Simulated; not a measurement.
# YS, a composed functional: a self-consistent calculation at fixed positions

Program: an electronic-structure code (development build), plane waves with its own PAW datasets. The cell matches entry 1539528 of the Crystallography Open Database, at 0.979 times its volume per atom.

## Input

Lengths are in Å, energies in eV and positions fractional. Keys for the starting density, mixing and convergence are left out.

```yaml
crystal:
  lattice:
    - [0.0, 2.724521, 2.724521]
    - [2.724521, 0.0, 2.724521]
    - [2.724521, 2.724521, 0.0]
  atoms:
    - { symbol: "Y", position: [0.5, 0.5, 0.5] }
    - { symbol: S, position: [0.0, 0.0, 0.0] }
kpoints:
  mp_grid: { grid: [6, 6, 6], shift: [0.0, 0.0, 0.0] }
magnetization:
  spin_polarized: false
scf:
  occupations: { method: gaussian, width: 0.0129 }
  lower_state_search: "off"
hamiltonian:
  pseudopotentials: { kind: paw }
  xc: { exchange: b88, correlation: vwn5 }
basis:
  ecutwfc: 420
```

## Result

- Free energy: -4832.9056 eV per cell, -2416.4528 eV per atom (its zero depends on the PAW datasets)
- Energy extrapolated to zero smearing: -4832.9055 eV per cell
- Valence electrons: 17
- k-points at the start of the run: 16
- Spin: not polarised

Electrons near each atom are the smooth valence density's integral over a sphere (radii in Å: Y 1.40, S 1.32). The spheres may overlap, only waves up to 11 Å⁻¹ are summed, and the values aren't ionic charges.

| Atom | Electrons |
|---|---|
| Y 1 | 9.03 |
| S 2 | 5.64 |

Long-wave Fourier components of the smooth valence density, as its integral over the cell times exp(-iG·r), in electrons:

| h k l | d, Å | Re | Im |
|---|---|---|---|
| 0 1 0 | 3.146 | -2.64 | 0.00 |
| 1 0 0 | 3.146 | -2.64 | 0.00 |
| 1 1 1 | 3.146 | -2.64 | 0.00 |
| 0 0 1 | 3.146 | -2.64 | 0.00 |
| 0 1 1 | 2.724 | 6.98 | 0.00 |
| 1 0 1 | 2.724 | 6.98 | 0.00 |
| 1 1 0 | 2.724 | 6.98 | 0.00 |
| 1 -1 0 | 1.927 | 3.31 | 0.00 |
| 0 1 -1 | 1.927 | 3.31 | 0.00 |
| 1 0 -1 | 1.927 | 3.31 | 0.00 |
| 1 2 1 | 1.927 | 3.31 | 0.00 |
| 2 1 1 | 1.927 | 3.31 | 0.00 |
| 1 1 2 | 1.927 | 3.31 | 0.00 |
| 0 2 1 | 1.643 | -1.60 | 0.00 |

This state isn't known to be the ground state.
